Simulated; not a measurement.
# Ba2Hg2Ge2Se8, a composed functional: a self-consistent calculation at fixed positions

Program: an electronic-structure code (development build), plane waves with its own PAW datasets. The cell is strained, with displaced atoms. It was generated, and needn't be a real material.

## Input

Lengths are in Å, energies in eV and positions fractional. Keys for the starting density, mixing and convergence are left out.

```yaml
crystal:
  lattice:
    - [-11.097278, 0.068986, 0.235812]
    - [-0.036216, -5.517844, 3.165095]
    - [-0.103841, 5.524952, 3.176826]
  atoms:
    - { symbol: Ba, position: [0.000421, 0.004018, 0.993415] }
    - { symbol: Ba, position: [0.50333, 0.980751, 0.991723] }
    - { symbol: Hg, position: [0.752599, 0.609599, 0.270672] }
    - { symbol: Hg, position: [0.24868, 0.264206, 0.595985] }
    - { symbol: Ge, position: [0.749923, 0.268403, 0.678921] }
    - { symbol: Ge, position: [0.24396, 0.674858, 0.257932] }
    - { symbol: Se, position: [0.417894, 0.911716, 0.461167] }
    - { symbol: Se, position: [0.587902, 0.460435, 0.937643] }
    - { symbol: Se, position: [0.088689, 0.904795, 0.459502] }
    - { symbol: Se, position: [0.911862, 0.49574, 0.95134] }
    - { symbol: Se, position: [0.739797, 0.888566, 0.701242] }
    - { symbol: Se, position: [0.255415, 0.718005, 0.917084] }
    - { symbol: Se, position: [0.758274, 0.185394, 0.30962] }
    - { symbol: Se, position: [0.259946, 0.300723, 0.186803] }
kpoints:
  mp_grid: { grid: [2, 4, 3], shift: [0.0, 0.0, 0.5] }
magnetization:
  spin_polarized: false
scf:
  occupations: { method: fermi_dirac }
  lower_state_search: "off"
hamiltonian:
  pseudopotentials: { kind: paw }
  xc: { exchange: r2scan, correlation: pbe }
total_charge: -2
basis:
  ecutwfc: 500
```

## Result

- Free energy: -91998.0764 eV per cell, -6571.2912 eV per atom (its zero depends on the PAW datasets)
- Energy extrapolated to zero smearing: -91997.9981 eV per cell
- Valence electrons: 218
- k-points at the start of the run: 14
- Spin: not polarised

Electrons near each atom are the smooth valence density's integral over a sphere (radii in Å: Ba 1.40, Hg 1.40, Ge 1.40, Se 1.40). The spheres may overlap, only waves up to 11 Å⁻¹ are summed, and the values aren't ionic charges.

| Atom | Electrons |
|---|---|
| Ba 1 | 7.39 |
| Ba 2 | 7.44 |
| Hg 3 | 18.81 |
| Hg 4 | 18.73 |
| Ge 5 | 13.42 |
| Ge 6 | 13.57 |
| Se 7 | 15.17 |
| Se 8 | 15.26 |
| Se 9 | 15.36 |
| Se 10 | 15.24 |
| Se 11 | 15.31 |
| Se 12 | 15.28 |
| Se 13 | 15.39 |
| Se 14 | 15.33 |

Long-wave Fourier components of the smooth valence density, as its integral over the cell times exp(-iG·r), in electrons:

| h k l | d, Å | Re | Im |
|---|---|---|---|
| 1 0 0 | 11.089 | -1.08 | 0.56 |
| 2 0 0 | 5.544 | -74.9 | 0.91 |
| 0 1 -1 | 5.521 | -48.6 | -1.31 |
| 0 0 1 | 5.501 | -0.99 | -10.7 |
| 0 1 0 | 5.492 | -2.95 | 1.38 |
| 1 0 1 | 5.016 | -11.4 | 5.29 |
| 1 1 0 | 4.984 | 7.69 | -8.75 |
| 1 -1 1 | 4.967 | -16.2 | -2.24 |
| 1 1 -1 | 4.918 | 15.2 | 0.85 |
| 1 -1 0 | 4.861 | -10.3 | -11.6 |
| 1 0 -1 | 4.844 | 10.9 | 10.5 |
| 2 0 1 | 3.993 | 25.8 | 15.9 |
| 2 1 0 | 3.965 | 21.4 | 13.2 |
| 2 -1 1 | 3.936 | -1.84 | 6.09 |

This state isn't known to be the ground state.
